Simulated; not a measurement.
# Y4Cl4, PBE: a self-consistent calculation at fixed positions

Program: an electronic-structure code (development build), plane waves with its own PAW datasets. The cell is a slab in vacuum. It was generated, and needn't be a real material.

## Input

Lengths are in Å, energies in eV and positions fractional. Keys for the starting density, mixing and convergence are left out.

```yaml
crystal:
  lattice:
    - [4.128269, 0.0, 0.0]
    - [-1.659591, -8.937843, 0.0]
    - [0.0, 0.0, 24.51235752]
  atoms:
    - { symbol: "Y", position: [0.789229, 0.711273, 0.46753332] }
    - { symbol: "Y", position: [0.336241, 0.742246, 0.61553287] }
    - { symbol: "Y", position: [0.683741, 0.347915, 0.38446713] }
    - { symbol: "Y", position: [0.147521, 0.374826, 0.53660927] }
    - { symbol: Cl, position: [0.087721, 0.182555, 0.43542018] }
    - { symbol: Cl, position: [0.517099, 0.210256, 0.59550917] }
    - { symbol: Cl, position: [0.41794, 0.845117, 0.4046835] }
    - { symbol: Cl, position: [0.862874, 0.914217, 0.55308757] }
kpoints:
  mp_grid: { grid: [5, 2, 1], shift: [0.0, 0.0, 0.0] }
magnetization:
  spin_polarized: false
scf:
  occupations: { method: fermi_dirac }
hamiltonian:
  pseudopotentials: { kind: paw }
  xc: pbe
basis:
  ecutwfc: 420
```

## Result

- Free energy: -19719.3484 eV per cell, -2464.9185 eV per atom (its zero depends on the PAW datasets)
- Energy extrapolated to zero smearing: -19719.1627 eV per cell
- Valence electrons: 72
- k-points at the start of the run: 6
- Spin: not polarised

Electrons near each atom are the smooth valence density's integral over a sphere (radii in Å: Y 1.40, Cl 1.28). The spheres may overlap, only waves up to 11 Å⁻¹ are summed, and the values aren't ionic charges.

| Atom | Electrons |
|---|---|
| Y 1 | 8.67 |
| Y 2 | 8.64 |
| Y 3 | 8.67 |
| Y 4 | 8.62 |
| Cl 5 | 6.20 |
| Cl 6 | 6.18 |
| Cl 7 | 6.20 |
| Cl 8 | 6.20 |

Long-wave Fourier components of the smooth valence density, as its integral over the cell times exp(-iG·r), in electrons:

| h k l | d, Å | Re | Im |
|---|---|---|---|
| 0 0 1 | 24.512 | -61.7 | -0.18 |
| 0 0 2 | 12.256 | 36.1 | 0.21 |
| 0 1 0 | 8.938 | -2.06 | 0.90 |
| 0 1 1 | 8.397 | -3.20 | 1.00 |
| 0 1 -1 | 8.397 | 6.55 | -2.76 |
| 0 0 3 | 8.171 | -7.28 | 0.00 |
| 0 1 2 | 7.222 | 4.70 | -1.46 |
| 0 1 -2 | 7.222 | -6.71 | 3.36 |
| 0 0 4 | 6.128 | -13.2 | -0.42 |
| 0 1 3 | 6.031 | -0.45 | -0.07 |
| 0 1 -3 | 6.031 | 2.54 | -2.55 |
| 0 1 4 | 5.054 | -7.62 | 2.89 |
| 0 1 -4 | 5.054 | 3.01 | 1.18 |
| 0 0 5 | 4.902 | 20.3 | 0.97 |

This state isn't known to be the ground state.
